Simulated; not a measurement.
# YRu2Ge2, r2SCAN: a self-consistent calculation at fixed positions

Program: an electronic-structure code (development build), plane waves with its own PAW datasets. The cell is strained, with displaced atoms. It was generated, and needn't be a real material.

## Input

Lengths are in Å, energies in eV and positions fractional. Keys for the starting density, mixing and convergence are left out.

```yaml
crystal:
  lattice:
    - [-0.100185, 4.292974, -0.009218]
    - [4.366997, -0.100185, -0.048272]
    - [2.189601, 2.107126, -5.001667]
  atoms:
    - { symbol: "Y", position: [0.003372, 0.013306, 0.005117] }
    - { symbol: Ru, position: [0.77857, 0.270867, 0.483825], spin: 2.0 }
    - { symbol: Ru, position: [0.204118, 0.705733, 0.498473], spin: 2.0 }
    - { symbol: Ge, position: [0.415389, 0.373372, 0.283664] }
    - { symbol: Ge, position: [0.677592, 0.624611, 0.729348] }
kpoints:
  mp_grid: { grid: [5, 5, 4], shift: [0.0, 0.0, 0.0] }
magnetization:
  spin_polarized: true
scf:
  occupations: { method: fermi_dirac }
hamiltonian:
  pseudopotentials: { kind: paw }
  xc: r2scan
basis:
  ecutwfc: 500
```

## Result

- Free energy: -24248.5472 eV per cell, -4849.7094 eV per atom (its zero depends on the PAW datasets)
- Energy extrapolated to zero smearing: -24248.5093 eV per cell
- Valence electrons: 71
- k-points at the start of the run: 51
- Spin: collinear, with every site's spin moment under 0.01 μB

Electrons near each atom are the smooth valence density's integral over a sphere (radii in Å: Y 1.40, Ru 1.40, Ge 1.40). The spheres may overlap, only waves up to 11 Å⁻¹ are summed, and the values aren't ionic charges.

| Atom | Electrons |
|---|---|
| Y 1 | 8.70 |
| Ru 2 | 15.45 |
| Ru 3 | 15.56 |
| Ge 4 | 13.62 |
| Ge 5 | 13.62 |

Long-wave Fourier components of the smooth valence density, as its integral over the cell times exp(-iG·r), in electrons:

| h k l | d, Å | Re | Im |
|---|---|---|---|
| 0 0 1 | 4.972 | -22.5 | -1.57 |
| 0 1 1 | 4.029 | -2.33 | 0.12 |
| 0 1 0 | 3.962 | -13.7 | -1.02 |
| 1 0 1 | 3.946 | -10.4 | 3.53 |
| 1 0 0 | 3.931 | -2.12 | 4.48 |
| 1 -1 0 | 3.132 | 4.17 | -5.15 |
| 1 1 1 | 2.990 | 5.70 | -10.2 |
| 0 1 2 | 2.668 | 18.7 | -2.24 |
| 1 -1 -1 | 2.665 | 18.0 | 0.15 |
| 1 -1 1 | 2.635 | 19.1 | 1.61 |
| 1 0 2 | 2.629 | 21.4 | -5.75 |
| 1 0 -1 | 2.616 | 14.1 | -3.67 |
| 0 1 -1 | 2.611 | 23.1 | 0.54 |
| 1 1 2 | 2.584 | 14.5 | 4.92 |

This state isn't known to be the ground state.
